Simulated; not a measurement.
# In4Au2Ca2, r2SCAN: a self-consistent calculation at fixed positions

Program: an electronic-structure code (development build), plane waves with its own PAW datasets. The cell is a crystal's, with a point defect. It was generated, and needn't be a real material.

## Input

Lengths are in Å, energies in eV and positions fractional. Keys for the starting density, mixing and convergence are left out.

```yaml
crystal:
  lattice:
    - [4.587821, 0.031347, 0.08247]
    - [2.256996, -5.497931, 0.133937]
    - [-0.137289, 0.131047, -7.676849]
  atoms:
    - { symbol: In, position: [0.343457, 0.249819, 0.946725] }
    - { symbol: Au, position: [0.621357, 0.709031, 0.453896] }
    - { symbol: In, position: [0.672152, 0.733078, 0.058394] }
    - { symbol: In, position: [0.408849, 0.243673, 0.556814] }
    - { symbol: In, position: [0.781054, 0.446355, 0.713729] }
    - { symbol: Au, position: [0.20227, 0.560308, 0.251088] }
    - { symbol: Ca, position: [0.045251, 0.89626, 0.764897] }
    - { symbol: Ca, position: [0.968836, 0.127401, 0.272637] }
kpoints:
  mp_grid: { grid: [4, 3, 3], shift: [0.0, 0.5, 0.5] }
magnetization:
  spin_polarized: false
scf:
  occupations: { method: fermi_dirac }
  lower_state_search: "off"
hamiltonian:
  pseudopotentials: { kind: paw }
  xc: r2scan
basis:
  ecutwfc: 500
```

## Result

- Free energy: -52420.9844 eV per cell, -6552.6230 eV per atom (its zero depends on the PAW datasets)
- Energy extrapolated to zero smearing: -52420.9339 eV per cell
- Valence electrons: 110
- k-points at the start of the run: 19
- Spin: not polarised

Electrons near each atom are the smooth valence density's integral over a sphere (radii in Å: In 1.40, Au 1.40, Ca 1.40). The spheres may overlap, only waves up to 11 Å⁻¹ are summed, and the values aren't ionic charges.

| Atom | Electrons |
|---|---|
| In 1 | 11.50 |
| Au 2 | 17.90 |
| In 3 | 11.48 |
| In 4 | 11.57 |
| In 5 | 11.73 |
| Au 6 | 17.89 |
| Ca 7 | 8.41 |
| Ca 8 | 8.37 |

Long-wave Fourier components of the smooth valence density, as the integral over the cell of the density times exp(-iG·r), in electrons:

| h k l | d, Å | Re | Im |
|---|---|---|---|
| 0 0 1 | 7.670 | -8.98 | -7.29 |
| 0 1 0 | 5.511 | -18.3 | 6.56 |
| 0 1 -1 | 4.550 | -9.38 | -10.5 |
| 0 1 1 | 4.404 | 18.0 | 4.25 |
| 1 0 0 | 4.255 | -8.79 | 0.21 |
| 1 1 0 | 4.212 | -13.8 | -1.44 |
| 0 0 2 | 3.835 | -2.58 | 0.58 |
| 1 1 -1 | 3.766 | -10.3 | 6.20 |
| 1 0 -1 | 3.754 | 16.4 | -4.13 |
| 1 0 1 | 3.689 | -1.81 | -8.86 |
| 1 1 1 | 3.622 | 3.82 | 8.44 |
| 0 1 -2 | 3.200 | 8.95 | -1.80 |
| 0 1 2 | 3.098 | 4.50 | 5.71 |
| 1 1 -2 | 2.903 | -29.5 | -9.16 |

This state isn't known to be the ground state.
